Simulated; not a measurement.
# MnNbF6, r2SCAN +U: a self-consistent calculation at fixed positions

Program: an electronic-structure code (development build), plane waves with its own PAW datasets. The cell matches entry 1507759 of the Crystallography Open Database, at 1.019 times its volume per atom.

## Input

Lengths are in Å, energies in eV and positions fractional. Keys for the starting density, mixing and convergence are left out.

```yaml
crystal:
  lattice:
    - [2.7096741, 1.5644355, 4.83028468]
    - [-2.7096741, 1.5644355, 4.83028468]
    - [0.0, -3.12886094, 4.83028468]
  atoms:
    - { symbol: Mn, position: [0.5, 0.5, 0.5] }
    - { symbol: Nb, position: [0.0, 0.0, 0.0] }
    - { symbol: F, position: [0.3427, 0.1392, 0.7608] }
    - { symbol: F, position: [0.7608, 0.3427, 0.1392] }
    - { symbol: F, position: [0.1392, 0.7608, 0.3427] }
    - { symbol: F, position: [0.6573, 0.8608, 0.2392] }
    - { symbol: F, position: [0.2392, 0.6573, 0.8608] }
    - { symbol: F, position: [0.8608, 0.2392, 0.6573] }
kpoints:
  mp_grid: { grid: [4, 4, 4], shift: [0.5, 0.5, 0.5] }
magnetization:
  spin_polarized: true
scf:
  occupations: { method: fermi_dirac }
hamiltonian:
  pseudopotentials: { kind: paw }
  xc: r2scan
  hubbard:
    projectors: all-electron-ortho-atomic
    sites:
      - { species: Mn, l: d, u_eff: 4.81 }
      - { species: Nb, l: d, u_eff: 0.65 }
basis:
  ecutwfc: 500
```

## Result

- Free energy: -13332.7231 eV per cell, -1666.5904 eV per atom (its zero depends on the PAW datasets)
- Energy extrapolated to zero smearing: -13332.7199 eV per cell
- Valence electrons: 70
- k-points at the start of the run: 32 (the crystal's symmetry wasn't imposed)
- Spin: collinear
- Total spin moment of the cell: about -4.0 μB

Electrons near each atom are the smooth valence density's integral over a sphere (radii in Å: Mn 1.40, Nb 1.40, F 0.96). The spheres may overlap, only waves up to 11 Å⁻¹ are summed, and the values aren't ionic charges. The spin moments are the program's own, from other spheres that don't overlap.

| Atom | Electrons | Spin moment, μB |
|---|---|---|
| Mn 1 | 13.97 | -4.31 |
| Nb 2 | 11.71 | 0.49 |
| F 3 | 6.78 | 0.01 |
| F 4 | 6.78 | -0.01 |
| F 5 | 6.78 | -0.01 |
| F 6 | 6.78 | 0.01 |
| F 7 | 6.78 | -0.01 |
| F 8 | 6.78 | -0.01 |

Long-wave Fourier components of the smooth valence density, as the integral over the cell of the density times exp(-iG·r), in electrons:

| h k l | d, Å | Re | Im |
|---|---|---|---|
| 1 1 1 | 4.830 | -1.25 | 0.00 |
| 0 0 1 | 4.465 | -1.11 | 0.00 |
| 0 1 0 | 4.465 | -1.15 | 0.00 |
| 1 0 0 | 4.465 | -1.17 | 0.00 |
| 1 1 0 | 3.939 | 27.3 | 0.00 |
| 0 1 1 | 3.939 | 27.4 | 0.00 |
| 1 0 1 | 3.939 | 27.4 | 0.00 |
| 1 2 1 | 2.868 | 9.89 | 0.00 |
| 2 1 1 | 2.868 | 9.85 | 0.00 |
| 1 1 2 | 2.868 | 10.1 | 0.00 |
| 0 1 -1 | 2.710 | 2.08 | 0.00 |
| 1 0 -1 | 2.710 | 2.08 | 0.00 |
| 1 -1 0 | 2.710 | 2.01 | 0.00 |
| 2 2 1 | 2.466 | -4.92 | 0.00 |

This state isn't known to be the ground state.
